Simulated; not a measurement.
# Ge4Ru4Yb2, r2SCAN: a self-consistent calculation at fixed positions

Program: an electronic-structure code (development build), plane waves with its own PAW datasets. The cell is strained, with displaced atoms. It was generated, and needn't be a real material.

## Input

Lengths are in Å, energies in eV and positions fractional. Keys for the starting density, mixing and convergence are left out.

```yaml
crystal:
  lattice:
    - [-2.073809, 2.057279, 4.781154]
    - [4.140135, 0.000553, -0.003459]
    - [2.074915, 6.253676, -4.815909]
  atoms:
    - { symbol: Ge, position: [0.022799, 0.362973, 0.297274] }
    - { symbol: Ge, position: [0.56505, 0.364275, 0.817964] }
    - { symbol: Ge, position: [0.402626, 0.650395, 0.1665] }
    - { symbol: Ge, position: [0.893235, 0.640951, 0.647406] }
    - { symbol: Ru, position: [0.159078, 0.301769, 0.629619] }
    - { symbol: Ru, position: [0.625662, 0.260772, 0.108608] }
    - { symbol: Ru, position: [0.389576, 0.727853, 0.861139] }
    - { symbol: Ru, position: [0.904616, 0.801475, 0.369386] }
    - { symbol: Yb, position: [0.04364, 0.033647, 0.996601] }
    - { symbol: Yb, position: [0.520075, 0.014655, 0.511845] }
kpoints:
  mp_grid: { grid: [4, 5, 3], shift: [0.5, 0.5, 0.0] }
magnetization:
  spin_polarized: false
scf:
  occupations: { method: gaussian, width: 0.1634 }
  lower_state_search: standard
hamiltonian:
  pseudopotentials: { kind: paw }
  xc: r2scan
basis:
  ecutwfc: 500
```

## Result

- Free energy: -68389.0650 eV per cell, -6838.9065 eV per atom (its zero depends on the PAW datasets)
- Energy extrapolated to zero smearing: -68389.0048 eV per cell
- Valence electrons: 168
- k-points at the start of the run: 30
- Spin: not polarised

Electrons near each atom are the smooth valence density's integral over a sphere (radii in Å: Ge 1.40, Ru 1.40, Yb 1.40). The spheres may overlap, only waves up to 11 Å⁻¹ are summed, and the values aren't ionic charges.

| Atom | Electrons |
|---|---|
| Ge 1 | 14.05 |
| Ge 2 | 14.13 |
| Ge 3 | 13.49 |
| Ge 4 | 13.65 |
| Ru 5 | 15.49 |
| Ru 6 | 15.64 |
| Ru 7 | 15.57 |
| Ru 8 | 15.69 |
| Yb 9 | 22.09 |
| Yb 10 | 22.08 |

Long-wave Fourier components of the smooth valence density, as its integral over the cell times exp(-iG·r), in electrons:

| h k l | d, Å | Re | Im |
|---|---|---|---|
| 0 0 1 | 7.647 | 1.09 | 2.60 |
| 1 0 0 | 5.042 | -1.58 | -2.09 |
| 1 0 -1 | 4.788 | -12.6 | 1.98 |
| 0 0 2 | 3.824 | 11.1 | -7.56 |
| 1 -1 -1 | 3.803 | 7.46 | -4.66 |
| 1 0 1 | 3.800 | 2.74 | -18.5 |
| 0 1 0 | 3.798 | 6.63 | -4.87 |
| 1 -1 0 | 3.636 | 0.17 | 1.46 |
| 0 1 1 | 3.635 | -1.20 | -9.31 |
| 1 0 -2 | 3.490 | -0.15 | -3.83 |
| 1 -1 -2 | 3.212 | 1.48 | -12.3 |
| 0 1 -1 | 3.208 | -2.25 | -1.33 |
| 0 1 2 | 2.933 | 32.4 | 2.41 |
| 1 -1 1 | 2.933 | 29.5 | 6.73 |

This state isn't known to be the ground state.
